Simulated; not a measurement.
# Lu2Tl6, LDA: a self-consistent calculation at fixed positions

Program: an electronic-structure code (development build), plane waves with its own PAW datasets. The cell is strained, with displaced atoms. It was generated, and needn't be a real material.

## Input

Lengths are in Å, energies in eV and positions fractional. Keys for the starting density, mixing and convergence are left out.

```yaml
crystal:
  lattice:
    - [8.886968, 0.070029, 0.256084]
    - [0.035015, 4.513589, -0.013129]
    - [0.128042, -0.013129, 4.492572]
  atoms:
    - { symbol: Lu, position: [0.003756, 0.972795, 0.019414] }
    - { symbol: Lu, position: [0.515124, 0.971823, 0.028539] }
    - { symbol: Tl, position: [0.989919, 0.508885, 0.501308] }
    - { symbol: Tl, position: [0.520508, 0.497778, 0.455166] }
    - { symbol: Tl, position: [0.255758, 0.948325, 0.496702] }
    - { symbol: Tl, position: [0.739349, 0.952663, 0.460066] }
    - { symbol: Tl, position: [0.251867, 0.525148, 0.005285] }
    - { symbol: Tl, position: [0.77507, 0.505097, 0.027544] }
kpoints:
  mp_grid: { grid: [2, 4, 4], shift: [0.0, 0.5, 0.5] }
magnetization:
  spin_polarized: false
scf:
  occupations: { method: methfessel_paxton, width: 0.2622 }
  lower_state_search: "off"
hamiltonian:
  pseudopotentials: { kind: paw }
  xc: lda
basis:
  ecutwfc: 420
```

## Result

- Free energy: -95865.6925 eV per cell, -11983.2116 eV per atom (its zero depends on the PAW datasets)
- Energy extrapolated to zero smearing: -95865.6961 eV per cell
- Valence electrons: 128
- k-points at the start of the run: 16
- Spin: not polarised

Electrons near each atom are the smooth valence density's integral over a sphere (radii in Å: Lu 1.40, Tl 1.40). The spheres may overlap, only waves up to 11 Å⁻¹ are summed, and the values aren't ionic charges.

| Atom | Electrons |
|---|---|
| Lu 1 | 22.98 |
| Lu 2 | 22.98 |
| Tl 3 | 11.50 |
| Tl 4 | 11.52 |
| Tl 5 | 11.46 |
| Tl 6 | 11.58 |
| Tl 7 | 11.45 |
| Tl 8 | 11.57 |

Long-wave Fourier components of the smooth valence density, as its integral over the cell times exp(-iG·r), in electrons:

| h k l | d, Å | Re | Im |
|---|---|---|---|
| 1 0 0 | 8.875 | 0.68 | 3.82 |
| 0 1 0 | 4.513 | 20.7 | 15.2 |
| 0 0 1 | 4.487 | 22.2 | -13.3 |
| 2 0 0 | 4.438 | 21.9 | -3.49 |
| 1 0 1 | 4.100 | 5.93 | 3.39 |
| 1 1 0 | 4.049 | -1.02 | 0.03 |
| 1 -1 0 | 3.997 | -3.17 | -0.51 |
| 1 0 -1 | 3.915 | -1.77 | -3.71 |
| 2 0 1 | 3.250 | 19.7 | -4.26 |
| 0 1 -1 | 3.192 | 19.0 | 6.47 |
| 2 1 0 | 3.190 | 21.1 | -5.48 |
| 0 1 1 | 3.172 | 22.1 | -0.93 |
| 2 -1 0 | 3.139 | 19.7 | -6.60 |
| 2 0 -1 | 3.068 | 21.4 | 3.30 |

This state isn't known to be the ground state.
